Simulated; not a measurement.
# Ge6Ta3, PBE: a self-consistent calculation at fixed positions

Program: an electronic-structure code (development build), plane waves with its own PAW datasets. The cell matches entry 1528656 of the Crystallography Open Database, at 0.979 times its volume per atom.

## Input

Lengths are in Å, energies in eV and positions fractional. Keys for the starting density, mixing and convergence are left out.

```yaml
crystal:
  lattice:
    - [2.45124, 4.245668, 0.0]
    - [-2.45124, 4.245668, 0.0]
    - [0.0, 0.0, 6.681589]
  atoms:
    - { symbol: Ge, position: [0.164, 0.164, 0.5] }
    - { symbol: Ge, position: [0.836, 0.328, 0.83333] }
    - { symbol: Ge, position: [0.672, 0.164, 0.16667] }
    - { symbol: Ge, position: [0.836, 0.836, 0.5] }
    - { symbol: Ge, position: [0.164, 0.672, 0.83333] }
    - { symbol: Ge, position: [0.328, 0.836, 0.16667] }
    - { symbol: Ta, position: [0.5, 0.5, 0.5] }
    - { symbol: Ta, position: [0.5, 0.0, 0.83333] }
    - { symbol: Ta, position: [0.0, 0.5, 0.16667] }
kpoints:
  mp_grid: { grid: [4, 4, 3], shift: [0.0, 0.0, 0.0] }
magnetization:
  spin_polarized: false
scf:
  occupations: { method: cold, width: 0.0518 }
  lower_state_search: "off"
hamiltonian:
  pseudopotentials: { kind: paw }
  xc: pbe
basis:
  ecutwfc: 420
```

## Result

- Free energy: -55568.3373 eV per cell, -6174.2597 eV per atom (its zero depends on the PAW datasets)
- Energy extrapolated to zero smearing: -55568.3364 eV per cell
- Valence electrons: 123
- k-points at the start of the run: 8
- Spin: not polarised

Electrons near each atom are the smooth valence density's integral over a sphere (radii in Å: Ge 1.40, Ta 1.40). The spheres may overlap, only waves up to 11 Å⁻¹ are summed, and the values aren't ionic charges.

| Atom | Electrons |
|---|---|
| Ge 1 | 13.29 |
| Ge 2 | 13.29 |
| Ge 3 | 13.29 |
| Ge 4 | 13.29 |
| Ge 5 | 13.29 |
| Ge 6 | 13.29 |
| Ta 7 | 11.39 |
| Ta 8 | 11.40 |
| Ta 9 | 11.40 |

Long-wave Fourier components of the smooth valence density, as its integral over the cell times exp(-iG·r), in electrons:

| h k l | d, Å | Re | Im |
|---|---|---|---|
| 1 1 0 | 4.246 | 3.66 | 0.00 |
| 0 1 0 | 4.246 | 3.66 | 0.00 |
| 1 0 0 | 4.246 | 3.66 | 0.00 |
| 0 1 1 | 3.583 | -2.51 | -4.35 |
| 0 1 -1 | 3.583 | -2.51 | 4.35 |
| 1 0 1 | 3.583 | -2.51 | 4.35 |
| 1 0 -1 | 3.583 | -2.51 | -4.35 |
| 1 1 1 | 3.583 | 5.02 | 0.00 |
| 1 1 -1 | 3.583 | 5.02 | 0.00 |
| 0 1 2 | 2.626 | 3.29 | -5.70 |
| 0 1 -2 | 2.626 | 3.29 | 5.70 |
| 1 0 2 | 2.626 | 3.29 | 5.70 |
| 1 0 -2 | 2.626 | 3.29 | -5.70 |
| 1 1 2 | 2.626 | -6.59 | 0.00 |

This state isn't known to be the ground state.
